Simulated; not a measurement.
# Cu2SnZnSe4, a composed functional: a self-consistent calculation at fixed positions

Program: an electronic-structure code (development build), plane waves with its own PAW datasets. The cell is a known structure type with other elements put in, then strained and with its atoms displaced. It was generated, and needn't be a real material.

## Input

Lengths are in Å, energies in eV and positions fractional. Keys for the starting density, mixing and convergence are left out.

```yaml
crystal:
  lattice:
    - [-0.111847, 5.664103, -0.148281]
    - [5.582372, -0.111847, -0.051101]
    - [2.785565, 2.922094, -5.736497]
  atoms:
    - { symbol: Cu, position: [0.249414, 0.757817, 0.499702] }
    - { symbol: Cu, position: [0.764483, 0.242857, 0.490499] }
    - { symbol: Sn, position: [0.50258, 0.505442, 0.990361] }
    - { symbol: Zn, position: [0.012875, 0.001659, 0.990596] }
    - { symbol: Se, position: [0.382248, 0.399743, 0.746557] }
    - { symbol: Se, position: [0.607088, 0.128995, 0.257331] }
    - { symbol: Se, position: [0.880185, 0.865829, 0.734969] }
    - { symbol: Se, position: [0.118934, 0.626685, 0.230025] }
kpoints:
  mp_grid: { grid: [2, 2, 2], shift: [0, 0, 0] }
magnetization:
  spin_polarized: false
scf:
  occupations: { method: fermi_dirac, width: 0.0111 }
hamiltonian:
  pseudopotentials: { kind: paw }
  xc: { exchange: pbesol, correlation: pbesol, exx: { coeff: 0.269 } }
basis:
  ecutwfc: 420
```

## Result

The hybrid ran on the mesh above. Its free energy and density were then corrected to a 4×4×3 mesh, by adding the change that a PBEsol run showed between the two meshes.

- Free energy: -44227.6891 eV per cell, -5528.4611 eV per atom (its zero depends on the PAW datasets)
- Valence electrons: 128
- k-points at the start of the run: 8
- Spin: not polarised

Electrons near each atom are the smooth valence density's integral over a sphere (radii in Å: Cu 1.40, Sn 1.40, Zn 1.40, Se 1.40). The spheres may overlap, only waves up to 11 Å⁻¹ are summed, and the values aren't ionic charges.

| Atom | Electrons |
|---|---|
| Cu 1 | 18.69 |
| Cu 2 | 18.61 |
| Sn 3 | 12.61 |
| Zn 4 | 11.22 |
| Se 5 | 15.27 |
| Se 6 | 15.22 |
| Se 7 | 15.32 |
| Se 8 | 15.26 |

Long-wave Fourier components of the smooth valence density, as its integral over the cell times exp(-iG·r), in electrons:

| h k l | d, Å | Re | Im |
|---|---|---|---|
| 0 0 1 | 5.630 | -13.3 | 0.29 |
| 1 0 1 | 5.163 | -1.21 | -2.42 |
| 0 1 1 | 5.038 | -7.98 | -0.90 |
| 0 1 0 | 4.960 | -1.23 | 2.28 |
| 1 0 0 | 4.950 | 0.06 | -1.37 |
| 1 -1 0 | 4.054 | -13.0 | -1.29 |
| 1 1 1 | 3.893 | -13.0 | 3.45 |
| 1 -1 1 | 3.327 | 43.4 | 46.5 |
| 1 1 2 | 3.280 | 51.5 | -43.9 |
| 1 -1 -1 | 3.254 | 47.4 | -49.1 |
| 1 0 2 | 3.206 | -0.44 | -4.20 |
| 0 1 2 | 3.143 | 9.05 | 0.73 |
| 1 1 0 | 3.130 | 47.3 | 41.9 |
| 0 1 -1 | 3.086 | -0.15 | 2.49 |

This state isn't known to be the ground state.
